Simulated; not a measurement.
# PbTiO3, a composed functional: a self-consistent calculation at fixed positions

Program: an electronic-structure code (development build), plane waves with its own PAW datasets. The cell is strained, with displaced atoms. It was generated, and needn't be a real material.

## Input

Lengths are in Å, energies in eV and positions fractional. Keys for the starting density, mixing and convergence are left out.

```yaml
crystal:
  lattice:
    - [3.930799, 0.069661, -0.030242]
    - [0.069661, 4.070283, 0.028199]
    - [-0.032186, 0.030012, 4.321885]
  atoms:
    - { symbol: Pb, position: [0.005794, 0.002097, 0.002212] }
    - { symbol: Ti, position: [0.505406, 0.502456, 0.553059] }
    - { symbol: O, position: [0.494091, 0.498846, 0.11606] }
    - { symbol: O, position: [0.492704, 0.006786, 0.615932] }
    - { symbol: O, position: [0.009446, 0.506618, 0.621273] }
kpoints:
  mp_grid: { grid: [5, 5, 4], shift: [0.0, 0.0, 0.5] }
magnetization:
  spin_polarized: false
scf:
  occupations: { method: fermi_dirac }
  lower_state_search: "off"
hamiltonian:
  pseudopotentials: { kind: paw }
  xc: { exchange: r2scan, correlation: pbesol }
basis:
  ecutwfc: 500
```

## Result

- Free energy: -16157.8341 eV per cell, -3231.5668 eV per atom (its zero depends on the PAW datasets)
- Energy extrapolated to zero smearing: -16157.8341 eV per cell
- Valence electrons: 44
- k-points at the start of the run: 50
- Spin: not polarised

Electrons near each atom are the smooth valence density's integral over a sphere (radii in Å: Pb 1.40, Ti 1.40, O 0.95). The spheres may overlap, only waves up to 11 Å⁻¹ are summed, and the values aren't ionic charges.

| Atom | Electrons |
|---|---|
| Pb 1 | 11.74 |
| Ti 2 | 11.41 |
| O 3 | 5.66 |
| O 4 | 5.70 |
| O 5 | 5.73 |

Long-wave Fourier components of the smooth valence density, as the integral over the cell of the density times exp(-iG·r), in electrons:

| h k l | d, Å | Re | Im |
|---|---|---|---|
| 0 0 1 | 4.321 | -2.40 | 6.37 |
| 0 1 0 | 4.068 | -4.33 | -0.04 |
| 1 0 0 | 3.929 | -4.32 | -0.79 |
| 0 1 1 | 2.983 | 10.6 | 0.27 |
| 0 1 -1 | 2.941 | 10.5 | -0.69 |
| 1 0 -1 | 2.930 | 10.5 | -0.96 |
| 1 0 1 | 2.885 | 10.6 | 0.44 |
| 1 1 0 | 2.877 | 9.54 | -0.05 |
| 1 -1 0 | 2.778 | 9.23 | -0.46 |
| 1 1 -1 | 2.396 | 8.64 | 5.71 |
| 1 1 1 | 2.393 | 8.51 | -6.02 |
| 1 -1 -1 | 2.359 | 8.12 | 6.03 |
| 1 -1 1 | 2.315 | 8.46 | -5.40 |
| 0 0 2 | 2.161 | 9.91 | -13.5 |

This state isn't known to be the ground state.
